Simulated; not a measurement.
# W2Cu2O8, r2SCAN: a self-consistent calculation at fixed positions

Program: an electronic-structure code (development build), plane waves with its own PAW datasets. The cell matches entry 4000809 of the Crystallography Open Database, at 1.007 times its volume per atom.

## Input

Lengths are in Å, energies in eV and positions fractional. Keys for the starting density, mixing and convergence are left out.

```yaml
crystal:
  lattice:
    - [4.71874427, 0.0, 0.0]
    - [0.73259808, 5.80730284, 0.0]
    - [-0.21096034, -0.12578641, 4.88898189]
  atoms:
    - { symbol: W, position: [0.02117, 0.17347, 0.25421] }
    - { symbol: W, position: [0.97883, 0.82653, 0.74579] }
    - { symbol: Cu, position: [0.4953, 0.6601, 0.2453] }
    - { symbol: Cu, position: [0.5047, 0.3399, 0.7547] }
    - { symbol: O, position: [0.249, 0.3519, 0.4239] }
    - { symbol: O, position: [0.751, 0.6481, 0.5761] }
    - { symbol: O, position: [0.2162, 0.8811, 0.4276] }
    - { symbol: O, position: [0.7838, 0.1189, 0.5724] }
    - { symbol: O, position: [0.7362, 0.3801, 0.097] }
    - { symbol: O, position: [0.2638, 0.6199, 0.903] }
    - { symbol: O, position: [0.779, 0.9073, 0.0502] }
    - { symbol: O, position: [0.221, 0.0927, 0.9498] }
kpoints:
  mp_grid: { grid: [4, 3, 4], shift: [0.0, 0.0, 0.5] }
magnetization:
  spin_polarized: false
scf:
  occupations: { method: fermi_dirac }
  lower_state_search: "off"
hamiltonian:
  pseudopotentials: { kind: paw }
  xc: r2scan
basis:
  ecutwfc: 500
```

## Result

- Free energy: -38605.8246 eV per cell, -3217.1521 eV per atom (its zero depends on the PAW datasets)
- Energy extrapolated to zero smearing: -38605.7410 eV per cell
- Valence electrons: 114
- k-points at the start of the run: 24
- Spin: not polarised

Electrons near each atom are the smooth valence density's integral over a sphere (radii in Å: W 1.40, Cu 1.40, O 0.95). The spheres may overlap, only waves up to 11 Å⁻¹ are summed, and the values aren't ionic charges.

| Atom | Electrons |
|---|---|
| W 1 | 13.63 |
| W 2 | 13.63 |
| Cu 3 | 18.77 |
| Cu 4 | 18.77 |
| O 5 | 5.81 |
| O 6 | 5.81 |
| O 7 | 5.80 |
| O 8 | 5.80 |
| O 9 | 5.78 |
| O 10 | 5.78 |
| O 11 | 5.80 |
| O 12 | 5.80 |

Long-wave Fourier components of the smooth valence density, as its integral over the cell times exp(-iG·r), in electrons:

| h k l | d, Å | Re | Im |
|---|---|---|---|
| 0 1 0 | 5.805 | -5.45 | 0.00 |
| 0 0 1 | 4.889 | 0.31 | 0.00 |
| 1 0 0 | 4.678 | -9.91 | 0.00 |
| 1 1 0 | 3.886 | 27.5 | 0.00 |
| 0 1 -1 | 3.788 | -8.12 | 0.00 |
| 0 1 1 | 3.693 | 8.15 | 0.00 |
| 1 0 -1 | 3.449 | 1.03 | 0.00 |
| 1 -1 0 | 3.440 | 28.3 | 0.00 |
| 1 0 1 | 3.315 | -5.32 | 0.00 |
| 1 1 -1 | 3.119 | 41.2 | 0.00 |
| 1 1 1 | 2.970 | -35.3 | 0.00 |
| 0 2 0 | 2.903 | -17.9 | 0.00 |
| 1 -1 -1 | 2.832 | -32.8 | 0.00 |
| 1 -1 1 | 2.795 | 31.3 | 0.00 |

This state isn't known to be the ground state.
